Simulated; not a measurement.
# LiSrP, PBE: a self-consistent calculation at fixed positions

Program: an electronic-structure code (development build), plane waves with its own PAW datasets. The cell is a known structure type with other elements put in, at an estimated volume. It was generated, and needn't be a real material.

## Input

Lengths are in Å, energies in eV and positions fractional. Keys for the starting density, mixing and convergence are left out.

```yaml
crystal:
  lattice:
    - [0.0, 3.203881, 3.203881]
    - [3.203881, 0.0, 3.203881]
    - [3.203881, 3.203881, 0.0]
  atoms:
    - { symbol: Li, position: [0.75, 0.75, 0.75] }
    - { symbol: Sr, position: [0.25, 0.25, 0.25] }
    - { symbol: P, position: [0.0, 0.0, 0.0] }
kpoints:
  mp_grid: { grid: [5, 5, 5], shift: [0.0, 0.0, 0.0] }
magnetization:
  spin_polarized: false
scf:
  occupations: { method: fermi_dirac, width: 0.0691 }
  lower_state_search: "off"
hamiltonian:
  pseudopotentials: { kind: paw }
  xc: pbe
basis:
  ecutwfc: 420
```

## Result

- Free energy: -4506.9000 eV per cell, -1502.3000 eV per atom (its zero depends on the PAW datasets)
- Energy extrapolated to zero smearing: -4506.9000 eV per cell
- Valence electrons: 18
- k-points at the start of the run: 10
- Spin: not polarised

Electrons near each atom are the smooth valence density's integral over a sphere (radii in Å: Li 1.40, Sr 1.40, P 1.39). The spheres may overlap, only waves up to 11 Å⁻¹ are summed, and the values aren't ionic charges.

| Atom | Electrons |
|---|---|
| Li 1 | 2.68 |
| Sr 2 | 8.24 |
| P 3 | 4.62 |

Long-wave Fourier components of the smooth valence density, as the integral over the cell of the density times exp(-iG·r), in electrons:

| h k l | d, Å | Re | Im |
|---|---|---|---|
| 0 0 1 | 3.700 | 2.80 | -3.71 |
| 0 1 0 | 3.700 | 2.80 | -3.71 |
| 1 0 0 | 3.700 | 2.80 | -3.71 |
| 1 1 1 | 3.700 | 2.80 | 3.71 |
| 0 1 1 | 3.204 | -4.81 | 0.00 |
| 1 0 1 | 3.204 | -4.81 | 0.00 |
| 1 1 0 | 3.204 | -4.81 | 0.00 |
| 0 1 -1 | 2.265 | 5.29 | 0.00 |
| 1 0 -1 | 2.265 | 5.29 | 0.00 |
| 1 1 2 | 2.265 | 5.29 | 0.00 |
| 1 2 1 | 2.265 | 5.29 | 0.00 |
| 1 -1 0 | 2.265 | 5.29 | 0.00 |
| 2 1 1 | 2.265 | 5.29 | 0.00 |
| 0 1 2 | 1.932 | 0.14 | 0.69 |

This state isn't known to be the ground state.
